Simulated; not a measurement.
# V2N2, a composed functional +U: a self-consistent calculation at fixed positions

Program: an electronic-structure code (development build), plane waves with its own PAW datasets. The cell is strained, with displaced atoms. It was generated, and needn't be a real material.

## Input

Lengths are in Å, energies in eV and positions fractional. Keys for the starting density, mixing and convergence are left out.

```yaml
crystal:
  lattice:
    - [-2.043981, 4.049153, 2.072098]
    - [2.049034, 0.014748, 2.047655]
    - [2.064155, 2.034851, -0.000374]
  atoms:
    - { symbol: V, position: [0.232263, 0.742082, 0.529393], spin: 2.0 }
    - { symbol: V, position: [0.730857, 0.22725, 0.554224], spin: -2.0 }
    - { symbol: "N", position: [0.013142, 0.985803, 0.006471] }
    - { symbol: "N", position: [0.502972, 0.524129, 0.983377] }
kpoints:
  mp_grid: { grid: [4, 7, 7], shift: [0.0, 0.0, 0.5] }
magnetization:
  spin_polarized: true
scf:
  occupations: { method: fermi_dirac, width: 0.0413 }
hamiltonian:
  pseudopotentials: { kind: paw }
  xc:
    exchange: { pbe: { weight: 1.0, kappa: 1.016, mu: 0.1658 } }
    correlation: { pbe: { weight: 1.0, beta: 0.0623 } }
  hubbard:
    projectors: all-electron-ortho-atomic
    sites: [{ species: V, l: d, u_eff: 1.34 }]
basis:
  ecutwfc: 420
```

## Result

- Free energy: -6557.6388 eV per cell, -1639.4097 eV per atom (its zero depends on the PAW datasets)
- Energy extrapolated to zero smearing: -6557.6292 eV per cell
- Valence electrons: 36
- k-points at the start of the run: 99
- Spin: collinear
- Total spin moment of the cell: about 0.0 μB

Electrons near each atom are the smooth valence density's integral over a sphere (radii in Å: V 1.40, N 1.02). The spheres may overlap, only waves up to 11 Å⁻¹ are summed, and the values aren't ionic charges. The spin moments are the program's own, from other spheres that don't overlap.

| Atom | Electrons | Spin moment, μB |
|---|---|---|
| V 1 | 13.33 | -0.97 |
| V 2 | 13.20 | 0.96 |
| N 3 | 5.14 | 0.02 |
| N 4 | 5.15 | -0.01 |

Long-wave Fourier components of the smooth valence density, as its integral over the cell times exp(-iG·r), in electrons:

| h k l | d, Å | Re | Im |
|---|---|---|---|
| 1 0 0 | 4.728 | -0.11 | -0.28 |
| 0 1 1 | 2.478 | 0.45 | 0.20 |
| 0 1 0 | 2.464 | 0.69 | 0.76 |
| 1 0 1 | 2.453 | -1.05 | -0.44 |
| 0 0 1 | 2.368 | -7.77 | 3.77 |
| 1 1 1 | 2.368 | -8.25 | 0.42 |
| 2 0 0 | 2.364 | -7.97 | -3.75 |
| 1 -1 0 | 2.345 | -8.26 | -0.38 |
| 1 -1 -1 | 2.055 | 15.6 | 3.04 |
| 1 1 0 | 2.054 | 15.8 | 2.12 |
| 2 0 1 | 2.026 | 15.7 | -0.65 |
| 1 0 -1 | 1.890 | 0.83 | 0.49 |
| 2 1 1 | 1.879 | -0.24 | -0.08 |
| 2 -1 0 | 1.862 | -0.44 | -0.76 |

This state isn't known to be the ground state.
